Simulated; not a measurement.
# TiSi15C16, r2SCAN: a self-consistent calculation at fixed positions

Program: an electronic-structure code (development build), plane waves with its own PAW datasets. The cell is a crystal's, with a point defect. It was generated, and needn't be a real material.

## Input

Lengths are in Å, energies in eV and positions fractional. Keys for the starting density, mixing and convergence are left out.

```yaml
crystal:
  lattice:
    - [-4.31704939, 4.31704939, 4.31704939]
    - [4.31704939, -4.31704939, 4.31704939]
    - [4.31704939, 4.31704939, -4.31704939]
  atoms:
    - { symbol: Ti, position: [0.0, 0.0, 0.0], spin: 1.0 }
    - { symbol: Si, position: [0.0, 0.25, 0.75] }
    - { symbol: Si, position: [0.0, 0.5, 0.5] }
    - { symbol: Si, position: [0.0, 0.75, 0.25] }
    - { symbol: Si, position: [0.25, 0.0, 0.75] }
    - { symbol: Si, position: [0.25, 0.25, 0.5] }
    - { symbol: Si, position: [0.25, 0.5, 0.25] }
    - { symbol: Si, position: [0.25, 0.75, 0.0] }
    - { symbol: Si, position: [0.5, 0.0, 0.5] }
    - { symbol: Si, position: [0.5, 0.25, 0.25] }
    - { symbol: Si, position: [0.5, 0.5, 0.0] }
    - { symbol: Si, position: [0.5, 0.75, 0.75] }
    - { symbol: Si, position: [0.75, 0.0, 0.25] }
    - { symbol: Si, position: [0.75, 0.25, 0.0] }
    - { symbol: Si, position: [0.75, 0.5, 0.75] }
    - { symbol: Si, position: [0.75, 0.75, 0.5] }
    - { symbol: C, position: [0.248847042, 0.248847042, 0.248847042] }
    - { symbol: C, position: [0.25, 0.5, 0.0] }
    - { symbol: C, position: [0.25, 0.75, 0.75] }
    - { symbol: C, position: [0.25, 0.0, 0.5] }
    - { symbol: C, position: [0.5, 0.25, 0.0] }
    - { symbol: C, position: [0.5, 0.5, 0.75] }
    - { symbol: C, position: [0.5, 0.75, 0.5] }
    - { symbol: C, position: [0.5, 0.0, 0.25] }
    - { symbol: C, position: [0.75, 0.25, 0.75] }
    - { symbol: C, position: [0.75, 0.5, 0.5] }
    - { symbol: C, position: [0.75, 0.75, 0.25] }
    - { symbol: C, position: [0.751152958, 0.0, 0.0] }
    - { symbol: C, position: [0.0, 0.25, 0.5] }
    - { symbol: C, position: [0.0, 0.5, 0.25] }
    - { symbol: C, position: [0.0, 0.751152958, 0.0] }
    - { symbol: C, position: [0.0, 0.0, 0.751152958] }
kpoints:
  mp_grid: { grid: [3, 3, 3], shift: [0.0, 0.0, 0.0] }
magnetization:
  spin_polarized: true
scf:
  occupations: { method: fermi_dirac }
hamiltonian:
  pseudopotentials: { kind: paw }
  xc: r2scan
basis:
  ecutwfc: 500
total_charge: -1
```

## Result

- Free energy: -16112.0651 eV per cell, -503.5020 eV per atom (its zero depends on the PAW datasets)
- Energy extrapolated to zero smearing: -16111.9911 eV per cell
- Valence electrons: 137
- k-points at the start of the run: 4
- Spin: collinear, with every site's spin moment under 0.01 μB

Electrons near each atom are the smooth valence density's integral over a sphere (radii in Å: Ti 1.40, Si 1.40, C 1.06). The spheres may overlap, only waves up to 11 Å⁻¹ are summed, and the values aren't ionic charges.

| Atom | Electrons |
|---|---|
| Ti 1 | 12.54 |
| Si 2 | 4.68 |
| Si 3 | 4.68 |
| Si 4 | 4.68 |
| Si 5 | 4.68 |
| Si 6 | 4.68 |
| Si 7 | 4.68 |
| Si 8 | 4.68 |
| Si 9 | 4.68 |
| Si 10 | 4.68 |
| Si 11 | 4.68 |
| Si 12 | 4.68 |
| Si 13 | 4.68 |
| Si 14 | 4.68 |
| Si 15 | 4.68 |
| Si 16 | 4.68 |
| C 17 | 4.40 |
| C 18 | 4.35 |
| C 19 | 4.35 |
| C 20 | 4.35 |
| C 21 | 4.35 |
| C 22 | 4.35 |
| C 23 | 4.35 |
| C 24 | 4.35 |
| C 25 | 4.35 |
| C 26 | 4.35 |
| C 27 | 4.35 |
| C 28 | 4.40 |
| C 29 | 4.35 |
| C 30 | 4.35 |
| C 31 | 4.40 |
| C 32 | 4.40 |

Long-wave Fourier components of the smooth valence density, as its integral over the cell times exp(-iG·r), in electrons:

| h k l | d, Å | Re | Im |
|---|---|---|---|
| 0 0 1 | 6.105 | 7.60 | 0.00 |
| 0 1 0 | 6.105 | 7.60 | 0.00 |
| 0 1 -1 | 6.105 | 7.60 | 0.00 |
| 1 0 0 | 6.105 | 7.60 | 0.00 |
| 1 0 -1 | 6.105 | 7.60 | 0.00 |
| 1 -1 0 | 6.105 | 7.60 | 0.00 |
| 1 1 -1 | 4.317 | 7.18 | 0.00 |
| 1 -1 1 | 4.317 | 7.18 | 0.00 |
| 1 -1 -1 | 4.317 | 7.18 | 0.00 |
| 0 1 1 | 3.525 | 6.78 | -0.02 |
| 0 1 -2 | 3.525 | 6.78 | -0.02 |
| 0 2 -1 | 3.525 | 6.78 | 0.02 |
| 1 0 1 | 3.525 | 6.78 | -0.02 |
| 1 0 -2 | 3.525 | 6.78 | -0.02 |

This state isn't known to be the ground state.
